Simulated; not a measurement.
# Al4Au4, PBE: a self-consistent calculation at fixed positions

Program: an electronic-structure code (development build), plane waves with its own PAW datasets. The cell matches entry 1523318 of the Crystallography Open Database, at 1.040 times its volume per atom.

## Input

Lengths are in Å, energies in eV and positions fractional. Keys for the starting density, mixing and convergence are left out.

```yaml
crystal:
  lattice:
    - [6.484119, 0.0, 0.0]
    - [0.0, 3.372455, 0.0]
    - [-0.351045, 0.0, 6.399114]
  atoms:
    - { symbol: Al, position: [0.318, 0.25, 0.9211] }
    - { symbol: Al, position: [0.682, 0.75, 0.0789] }
    - { symbol: Au, position: [0.4737, 0.25, 0.3092] }
    - { symbol: Au, position: [0.5263, 0.75, 0.6908] }
    - { symbol: Au, position: [0.0076, 0.25, 0.1871] }
    - { symbol: Au, position: [0.9924, 0.75, 0.8129] }
    - { symbol: Al, position: [0.8215, 0.25, 0.5492] }
    - { symbol: Al, position: [0.1785, 0.75, 0.4508] }
kpoints:
  mp_grid: { grid: [3, 5, 3], shift: [0.0, 0.0, 0.0] }
magnetization:
  spin_polarized: false
scf:
  occupations: { method: cold, width: 0.2233 }
  lower_state_search: "off"
hamiltonian:
  pseudopotentials: { kind: paw }
  xc: pbe
basis:
  ecutwfc: 420
```

## Result

- Free energy: -54750.5875 eV per cell, -6843.8234 eV per atom (its zero depends on the PAW datasets)
- Energy extrapolated to zero smearing: -54750.5841 eV per cell
- Valence electrons: 88
- k-points at the start of the run: 15
- Spin: not polarised

Electrons near each atom are the smooth valence density's integral over a sphere (radii in Å: Al 1.40, Au 1.40). The spheres may overlap, only waves up to 11 Å⁻¹ are summed, and the values aren't ionic charges.

| Atom | Electrons |
|---|---|
| Al 1 | 2.10 |
| Al 2 | 2.10 |
| Au 3 | 17.98 |
| Au 4 | 17.98 |
| Au 5 | 17.99 |
| Au 6 | 17.99 |
| Al 7 | 2.19 |
| Al 8 | 2.19 |

Long-wave Fourier components of the smooth valence density, as its integral over the cell times exp(-iG·r), in electrons:

| h k l | d, Å | Re | Im |
|---|---|---|---|
| 1 0 0 | 6.474 | 0.49 | 0.00 |
| 0 0 1 | 6.399 | 0.43 | 0.00 |
| 1 0 -1 | 4.681 | 26.1 | 0.00 |
| 1 0 1 | 4.431 | 14.6 | 0.00 |
| 2 0 0 | 3.237 | 46.8 | 0.00 |
| 0 0 2 | 3.200 | -34.0 | 0.00 |
| 1 1 0 | 2.991 | -4.89 | 0.00 |
| 1 -1 0 | 2.991 | 4.89 | 0.00 |
| 0 1 1 | 2.983 | -42.4 | 0.00 |
| 0 1 -1 | 2.983 | 42.4 | 0.00 |
| 2 0 -1 | 2.954 | -3.52 | 0.00 |
| 1 0 -2 | 2.933 | -2.17 | 0.00 |
| 2 0 1 | 2.827 | 5.17 | 0.00 |
| 1 0 2 | 2.808 | 3.05 | 0.00 |

This state isn't known to be the ground state.
